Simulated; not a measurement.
# Sm4Si8B, PBE: a self-consistent calculation at fixed positions

Program: an electronic-structure code (development build), plane waves with its own PAW datasets. The cell is a crystal's, with a point defect. It was generated, and needn't be a real material.

## Input

Lengths are in Å, energies in eV and positions fractional. Keys for the starting density, mixing and convergence are left out.

```yaml
crystal:
  lattice:
    - [5.420198, 3.185419, -0.014173]
    - [-3.433136, 6.058499, 0.158262]
    - [-0.056645, 0.078241, 4.579207]
  atoms:
    - { symbol: Sm, position: [0.994574, 0.994101, 0.008969] }
    - { symbol: Sm, position: [0.99125, 0.499043, 0.992964] }
    - { symbol: Sm, position: [0.498696, 0.746921, 0.998579] }
    - { symbol: Sm, position: [0.498432, 0.245053, 0.003024] }
    - { symbol: Si, position: [0.164478, 0.246501, 0.498562] }
    - { symbol: Si, position: [0.159872, 0.747117, 0.500255] }
    - { symbol: Si, position: [0.654422, 0.995481, 0.49915] }
    - { symbol: Si, position: [0.675231, 0.498584, 0.497428] }
    - { symbol: Si, position: [0.325712, 0.502013, 0.501906] }
    - { symbol: Si, position: [0.33807, 0.993342, 0.500313] }
    - { symbol: Si, position: [0.840613, 0.248933, 0.49645] }
    - { symbol: Si, position: [0.835636, 0.748447, 0.494796] }
    - { symbol: B, position: [0.474201, 0.668048, 0.517648] }
kpoints:
  mp_grid: { grid: [3, 3, 4], shift: [0.0, 0.0, 0.5] }
magnetization:
  spin_polarized: false
scf:
  occupations: { method: fermi_dirac }
  lower_state_search: "off"
hamiltonian:
  pseudopotentials: { kind: paw }
  xc: pbe
basis:
  ecutwfc: 420
```

## Result

- Free energy: -38195.7436 eV per cell, -2938.1341 eV per atom (its zero depends on the PAW datasets)
- Energy extrapolated to zero smearing: -38194.5173 eV per cell
- Valence electrons: 99
- k-points at the start of the run: 18
- Spin: not polarised

Electrons near each atom are the smooth valence density's integral over a sphere (radii in Å: Sm 1.40, Si 1.40, B 1.15). The spheres may overlap, only waves up to 11 Å⁻¹ are summed, and the values aren't ionic charges.

| Atom | Electrons |
|---|---|
| Sm 1 | 13.88 |
| Sm 2 | 13.90 |
| Sm 3 | 14.07 |
| Sm 4 | 13.87 |
| Si 5 | 4.38 |
| Si 6 | 4.65 |
| Si 7 | 4.42 |
| Si 8 | 4.86 |
| Si 9 | 5.19 |
| Si 10 | 4.49 |
| Si 11 | 4.38 |
| Si 12 | 4.50 |
| B 13 | 4.09 |

Long-wave Fourier components of the smooth valence density, as its integral over the cell times exp(-iG·r), in electrons:

| h k l | d, Å | Re | Im |
|---|---|---|---|
| 0 1 0 | 6.958 | -1.16 | 3.02 |
| 1 0 0 | 6.286 | -2.26 | 0.48 |
| 1 1 0 | 4.702 | 0.79 | -1.90 |
| 1 -1 0 | 4.628 | 0.21 | 1.55 |
| 0 0 1 | 4.576 | 26.3 | -0.19 |
| 0 1 1 | 3.902 | 0.63 | -2.77 |
| 0 1 -1 | 3.749 | 1.56 | -0.31 |
| 1 0 -1 | 3.708 | 1.50 | 1.40 |
| 1 0 1 | 3.691 | 1.81 | 0.82 |
| 0 2 0 | 3.479 | -0.99 | -1.77 |
| 1 1 1 | 3.322 | -0.49 | 0.70 |
| 1 -1 -1 | 3.308 | 0.05 | -1.17 |
| 1 1 -1 | 3.238 | -1.42 | 2.28 |
| 1 -1 1 | 3.202 | -0.89 | -2.95 |

This state isn't known to be the ground state.
